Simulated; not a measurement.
# CsHg, a composed functional: a self-consistent calculation at fixed positions

Program: an electronic-structure code (development build), plane waves with its own PAW datasets. The cell is a known structure type with other elements put in, then strained and with its atoms displaced. It was generated, and needn't be a real material.

## Input

Lengths are in Å, energies in eV and positions fractional. Keys for the starting density, mixing and convergence are left out.

```yaml
crystal:
  lattice:
    - [4.567686, 0.175517, -0.115878]
    - [0.175517, 4.333467, -0.055338]
    - [-0.115878, -0.055338, 4.532146]
  atoms:
    - { symbol: Cs, position: [0.500925, 0.545149, 0.53381] }
    - { symbol: Hg, position: [0.068306, 0.968883, 0.002023] }
kpoints:
  mp_grid: { grid: [2, 3, 2], shift: [0, 0, 0] }
magnetization:
  spin_polarized: false
scf:
  occupations: { method: fermi_dirac }
hamiltonian:
  pseudopotentials: { kind: paw }
  xc: { preset: r2scan0, exx: 0.198 }
basis:
  ecutwfc: 500
```

## Result

The hybrid ran on the mesh above. Its free energy and density were then corrected to a 4×4×4 mesh, by adding the change that an r2SCAN run showed between the two meshes.

- Free energy: -19511.9656 eV per cell, -9755.9828 eV per atom (its zero depends on the PAW datasets)
- Valence electrons: 29
- k-points at the start of the run: 8
- Spin: not polarised

Electrons near each atom are the smooth valence density's integral over a sphere (radii in Å: Cs 1.40, Hg 1.40). The spheres may overlap, only waves up to 11 Å⁻¹ are summed, and the values aren't ionic charges.

| Atom | Electrons |
|---|---|
| Cs 1 | 6.69 |
| Hg 2 | 18.56 |

Long-wave Fourier components of the smooth valence density, as its integral over the cell times exp(-iG·r), in electrons:

| h k l | d, Å | Re | Im |
|---|---|---|---|
| 1 0 0 | 4.553 | 9.38 | -6.68 |
| 0 0 1 | 4.527 | 11.0 | 0.90 |
| 0 1 0 | 4.323 | 10.6 | 4.47 |
| 1 0 -1 | 3.292 | 15.7 | -4.74 |
| 1 1 0 | 3.264 | 16.3 | -4.08 |
| 0 1 -1 | 3.161 | 16.1 | 2.47 |
| 1 0 1 | 3.134 | 15.0 | -6.28 |
| 0 1 1 | 3.092 | 15.4 | 0.85 |
| 1 -1 0 | 3.019 | 13.1 | -6.57 |
| 1 1 -1 | 2.716 | 8.73 | -2.32 |
| 1 1 1 | 2.585 | 8.74 | -1.65 |
| 1 -1 -1 | 2.532 | 6.96 | -7.06 |
| 1 -1 1 | 2.492 | 6.56 | -6.36 |
| 2 0 0 | 2.276 | 7.42 | -7.14 |

This state isn't known to be the ground state.
